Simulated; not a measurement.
# O8Zn4H4, a composed functional: a self-consistent calculation at fixed positions

Program: an electronic-structure code (development build), plane waves with its own PAW datasets. The cell is a known structure type with other elements put in, at an estimated volume. It was generated, and needn't be a real material.

## Input

Lengths are in Å, energies in eV and positions fractional. Keys for the starting density, mixing and convergence are left out.

```yaml
crystal:
  lattice:
    - [2.841221, 0.0, 0.0]
    - [0.0, 4.953054, 0.0]
    - [0.0, 0.0, 9.64319]
  atoms:
    - { symbol: O, position: [0.25, 0.249, 0.461] }
    - { symbol: O, position: [0.75, 0.251, 0.961] }
    - { symbol: O, position: [0.75, 0.751, 0.539] }
    - { symbol: O, position: [0.25, 0.749, 0.039] }
    - { symbol: Zn, position: [0.25, 0.796, 0.631] }
    - { symbol: Zn, position: [0.75, 0.704, 0.131] }
    - { symbol: Zn, position: [0.75, 0.204, 0.369] }
    - { symbol: Zn, position: [0.25, 0.296, 0.869] }
    - { symbol: O, position: [0.25, 0.046, 0.745] }
    - { symbol: O, position: [0.75, 0.454, 0.245] }
    - { symbol: O, position: [0.75, 0.954, 0.255] }
    - { symbol: O, position: [0.25, 0.546, 0.755] }
    - { symbol: H, position: [0.25, 0.189, 0.131] }
    - { symbol: H, position: [0.75, 0.311, 0.631] }
    - { symbol: H, position: [0.75, 0.811, 0.869] }
    - { symbol: H, position: [0.25, 0.689, 0.369] }
kpoints:
  mp_grid: { grid: [6, 4, 2], shift: [0.0, 0.0, 0.5] }
magnetization:
  spin_polarized: false
scf:
  occupations: { method: cold, width: 0.0876 }
  lower_state_search: "off"
hamiltonian:
  pseudopotentials: { kind: paw }
  xc: { exchange: b88, correlation: lda }
basis:
  ecutwfc: 420
```

## Result

- Free energy: -18090.4615 eV per cell, -1130.6538 eV per atom (its zero depends on the PAW datasets)
- Energy extrapolated to zero smearing: -18090.4630 eV per cell
- Valence electrons: 100
- k-points at the start of the run: 12
- Spin: not polarised

Electrons near each atom are the smooth valence density's integral over a sphere (radii in Å: O 0.95, Zn 1.40, H 0.66). The spheres may overlap, only waves up to 11 Å⁻¹ are summed, and the values aren't ionic charges.

| Atom | Electrons |
|---|---|
| O 1 | 5.81 |
| O 2 | 5.81 |
| O 3 | 5.81 |
| O 4 | 5.81 |
| Zn 5 | 14.36 |
| Zn 6 | 14.36 |
| Zn 7 | 14.36 |
| Zn 8 | 14.36 |
| O 9 | 5.78 |
| O 10 | 5.78 |
| O 11 | 5.78 |
| O 12 | 5.78 |
| H 13 | 0.36 |
| H 14 | 0.36 |
| H 15 | 0.36 |
| H 16 | 0.36 |

Long-wave Fourier components of the smooth valence density, as its integral over the cell times exp(-iG·r), in electrons:

| h k l | d, Å | Re | Im |
|---|---|---|---|
| 0 0 2 | 4.822 | -5.62 | 0.00 |
| 0 1 1 | 4.406 | -7.61 | 0.00 |
| 0 1 -1 | 4.406 | -7.61 | 0.00 |
| 0 1 2 | 3.455 | 40.7 | 0.00 |
| 0 1 -2 | 3.455 | -40.7 | 0.00 |
| 1 0 1 | 2.725 | 34.5 | 0.00 |
| 1 0 -1 | 2.725 | -34.5 | 0.00 |
| 0 1 3 | 2.696 | 7.88 | 0.00 |
| 0 1 -3 | 2.696 | 7.88 | 0.00 |
| 0 2 0 | 2.477 | -28.4 | 0.00 |
| 0 0 4 | 2.411 | -7.09 | 0.00 |
| 0 2 1 | 2.399 | -4.24 | 0.00 |
| 0 2 -1 | 2.399 | 4.24 | 0.00 |
| 1 1 1 | 2.388 | -5.06 | 0.00 |

This state isn't known to be the ground state.
